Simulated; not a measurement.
# Re2O6, PBE: a self-consistent calculation at fixed positions

Program: an electronic-structure code (development build), plane waves with its own PAW datasets. The cell matches entry 1529828 of the Crystallography Open Database, at 1.043 times its volume per atom.

## Input

Lengths are in Å, energies in eV and positions fractional. Keys for the starting density, mixing and convergence are left out.

```yaml
crystal:
  lattice:
    - [2.458163, 4.257661, 0.0]
    - [-2.458163, 4.257661, 0.0]
    - [0.0, 0.0, 4.543139]
  atoms:
    - { symbol: Re, position: [0.3333, 0.3334, 0.25] }
    - { symbol: Re, position: [0.6666, 0.6667, 0.75] }
    - { symbol: O, position: [0.3333, 0.6667, 0.0] }
    - { symbol: O, position: [0.3333, 0.0, 0.5] }
    - { symbol: O, position: [0.0, 0.3333, 0.0] }
    - { symbol: O, position: [0.6667, 0.3333, 0.5] }
    - { symbol: O, position: [0.6667, 0.0, 0.0] }
    - { symbol: O, position: [0.0, 0.6667, 0.5] }
kpoints:
  mp_grid: { grid: [4, 4, 4], shift: [0.0, 0.0, 0.0] }
magnetization:
  spin_polarized: false
scf:
  occupations: { method: fermi_dirac }
  lower_state_search: "off"
hamiltonian:
  pseudopotentials: { kind: paw }
  xc: pbe
basis:
  ecutwfc: 420
```

## Result

- Free energy: -25136.6337 eV per cell, -3142.0792 eV per atom (its zero depends on the PAW datasets)
- Energy extrapolated to zero smearing: -25136.5572 eV per cell
- Valence electrons: 66
- k-points at the start of the run: 24
- Spin: not polarised

Electrons near each atom are the smooth valence density's integral over a sphere (radii in Å: Re 1.40, O 0.95). The spheres may overlap, only waves up to 11 Å⁻¹ are summed, and the values aren't ionic charges.

| Atom | Electrons |
|---|---|
| Re 1 | 13.94 |
| Re 2 | 13.94 |
| O 3 | 5.63 |
| O 4 | 5.63 |
| O 5 | 5.63 |
| O 6 | 5.63 |
| O 7 | 5.63 |
| O 8 | 5.63 |

Long-wave Fourier components of the smooth valence density, as the integral over the cell of the density times exp(-iG·r), in electrons:

| h k l | d, Å | Re | Im |
|---|---|---|---|
| 0 1 0 | 4.258 | -10.5 | 0.00 |
| 1 0 0 | 4.258 | -10.5 | 0.00 |
| 1 1 0 | 4.258 | -10.4 | 0.00 |
| 0 1 1 | 3.107 | -14.2 | 0.00 |
| 0 1 -1 | 3.107 | 14.2 | 0.00 |
| 1 0 1 | 3.107 | -14.2 | 0.00 |
| 1 0 -1 | 3.107 | 14.2 | 0.00 |
| 1 1 1 | 3.107 | 14.2 | 0.00 |
| 1 1 -1 | 3.107 | -14.2 | 0.00 |
| 1 -1 0 | 2.458 | 1.37 | 0.01 |
| 1 2 0 | 2.458 | 1.37 | 0.00 |
| 2 1 0 | 2.458 | 1.37 | 0.00 |
| 0 0 2 | 2.272 | 9.66 | 0.00 |
| 1 -1 1 | 2.162 | 0.00 | 17.1 |

This state isn't known to be the ground state.
